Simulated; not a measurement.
# O6Se2Ag5CuN2, r2SCAN: a self-consistent calculation at fixed positions

Program: an electronic-structure code (development build), plane waves with its own PAW datasets. The cell is a crystal's, with a point defect. It was generated, and needn't be a real material.

## Input

Lengths are in Å, energies in eV and positions fractional. Keys for the starting density, mixing and convergence are left out.

```yaml
crystal:
  lattice:
    - [4.229225, 2.405756, 3.706407]
    - [-4.261115, 2.459988, 3.707054]
    - [0.031021, -4.883395, 3.718105]
  atoms:
    - { symbol: O, position: [0.18863, 0.143987, 0.849235] }
    - { symbol: O, position: [0.848179, 0.183372, 0.138484] }
    - { symbol: O, position: [0.132878, 0.847872, 0.183802] }
    - { symbol: O, position: [0.348893, 0.64074, 0.687336] }
    - { symbol: O, position: [0.632829, 0.682008, 0.351171] }
    - { symbol: O, position: [0.680768, 0.353274, 0.633531] }
    - { symbol: Se, position: [0.999451, 0.005021, 0.002767] }
    - { symbol: Se, position: [0.502576, 0.501322, 0.502479] }
    - { symbol: Ag, position: [0.981243, 0.833096, 0.524832] }
    - { symbol: Cu, position: [0.524984, 0.983429, 0.836158] }
    - { symbol: Ag, position: [0.834909, 0.514308, 0.987908] }
    - { symbol: Ag, position: [0.016423, 0.3379, 0.485274] }
    - { symbol: Ag, position: [0.338119, 0.482345, 0.021516] }
    - { symbol: Ag, position: [0.481504, 0.014776, 0.333262] }
    - { symbol: "N", position: [0.849454, 0.85207, 0.848238] }
    - { symbol: "N", position: [0.3542, 0.349471, 0.351861] }
kpoints:
  mp_grid: { grid: [3, 3, 3], shift: [0.5, 0.5, 0.0] }
magnetization:
  spin_polarized: false
scf:
  occupations: { method: fermi_dirac, width: 0.0291 }
  lower_state_search: "off"
hamiltonian:
  pseudopotentials: { kind: paw }
  xc: r2scan
basis:
  ecutwfc: 500
```

## Result

- Free energy: -59773.5706 eV per cell, -3735.8482 eV per atom (its zero depends on the PAW datasets)
- Energy extrapolated to zero smearing: -59773.5706 eV per cell
- Valence electrons: 192
- k-points at the start of the run: 14
- Spin: not polarised

Electrons near each atom are the smooth valence density's integral over a sphere (radii in Å: O 0.95, Se 1.40, Ag 1.40, Cu 1.40, N 1.02). The spheres may overlap, only waves up to 11 Å⁻¹ are summed, and the values aren't ionic charges.

| Atom | Electrons |
|---|---|
| O 1 | 5.74 |
| O 2 | 5.83 |
| O 3 | 5.78 |
| O 4 | 5.78 |
| O 5 | 5.85 |
| O 6 | 5.85 |
| Se 7 | 17.92 |
| Se 8 | 18.29 |
| Ag 9 | 18.03 |
| Cu 10 | 18.15 |
| Ag 11 | 17.97 |
| Ag 12 | 18.01 |
| Ag 13 | 18.00 |
| Ag 14 | 18.00 |
| N 15 | 5.06 |
| N 16 | 5.11 |

Long-wave Fourier components of the smooth valence density, as its integral over the cell times exp(-iG·r), in electrons:

| h k l | d, Å | Re | Im |
|---|---|---|---|
| 0 1 0 | 6.149 | -0.08 | -0.18 |
| 0 0 1 | 6.122 | 0.48 | 0.44 |
| 1 0 0 | 6.101 | -1.18 | 1.45 |
| 1 0 1 | 4.448 | 0.90 | 0.77 |
| 0 1 1 | 4.430 | 3.06 | 1.16 |
| 1 1 0 | 4.423 | 1.21 | 0.86 |
| 0 1 -1 | 4.253 | 13.1 | -2.52 |
| 1 -1 0 | 4.245 | 10.4 | 1.07 |
| 1 0 -1 | 4.206 | 11.3 | 0.60 |
| 1 1 1 | 3.711 | -1.75 | -0.97 |
| 1 -1 1 | 3.506 | -1.40 | 0.48 |
| 1 1 -1 | 3.472 | 0.90 | 1.86 |
| 1 -1 -1 | 3.471 | 0.08 | 1.83 |
| 0 2 0 | 3.075 | 48.7 | 22.6 |

This state isn't known to be the ground state.
